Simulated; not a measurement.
# Ni2As2, PBE: a self-consistent calculation at fixed positions

Program: an electronic-structure code (development build), plane waves with its own PAW datasets. The cell is a known structure type with other elements put in, then strained and with its atoms displaced. It was generated, and needn't be a real material.

## Input

Lengths are in Å, energies in eV and positions fractional. Keys for the starting density, mixing and convergence are left out.

```yaml
crystal:
  lattice:
    - [3.719885, -0.017964, -0.000697]
    - [-1.8755, 3.219346, 0.012915]
    - [-0.000908, 0.018914, 4.821571]
  atoms:
    - { symbol: Ni, position: [0.971557, 0.943148, 0.989452] }
    - { symbol: Ni, position: [0.996248, 0.057488, 0.416198] }
    - { symbol: As, position: [0.281546, 0.622763, 0.26358] }
    - { symbol: As, position: [0.61595, 0.293668, 0.720741] }
kpoints:
  mp_grid: { grid: [6, 6, 4], shift: [0.5, 0.0, 0.0] }
magnetization:
  spin_polarized: false
scf:
  occupations: { method: fermi_dirac }
  lower_state_search: "off"
hamiltonian:
  pseudopotentials: { kind: paw }
  xc: pbe
basis:
  ecutwfc: 420
```

## Result

- Free energy: -21391.1746 eV per cell, -5347.7937 eV per atom (its zero depends on the PAW datasets)
- Energy extrapolated to zero smearing: -21391.1345 eV per cell
- Valence electrons: 66
- k-points at the start of the run: 72
- Spin: not polarised

Electrons near each atom are the smooth valence density's integral over a sphere (radii in Å: Ni 1.38, As 1.40). The spheres may overlap, only waves up to 11 Å⁻¹ are summed, and the values aren't ionic charges.

| Atom | Electrons |
|---|---|
| Ni 1 | 18.06 |
| Ni 2 | 18.64 |
| As 3 | 14.72 |
| As 4 | 14.08 |

Long-wave Fourier components of the smooth valence density, as the integral over the cell of the density times exp(-iG·r), in electrons:

| h k l | d, Å | Re | Im |
|---|---|---|---|
| 0 0 1 | 4.822 | -1.21 | -7.16 |
| 1 -1 0 | 3.232 | 16.6 | 2.19 |
| 0 1 0 | 3.210 | 16.0 | -2.87 |
| 1 0 0 | 3.205 | 18.0 | -0.49 |
| 1 -1 -1 | 2.690 | -15.1 | -1.49 |
| 0 1 1 | 2.682 | 15.2 | 8.42 |
| 1 -1 1 | 2.679 | 22.0 | -9.80 |
| 1 0 1 | 2.674 | -12.1 | -8.91 |
| 1 0 -1 | 2.665 | 17.9 | 12.3 |
| 0 1 -1 | 2.663 | -9.82 | 10.6 |
| 0 0 2 | 2.411 | 1.49 | 10.5 |
| 1 -1 -2 | 1.936 | 27.4 | -9.83 |
| 0 1 2 | 1.935 | 20.2 | 12.5 |
| 1 0 2 | 1.930 | 23.4 | 16.0 |

This state isn't known to be the ground state. Spin polarisation was switched off, and a magnetic state may lie much lower.
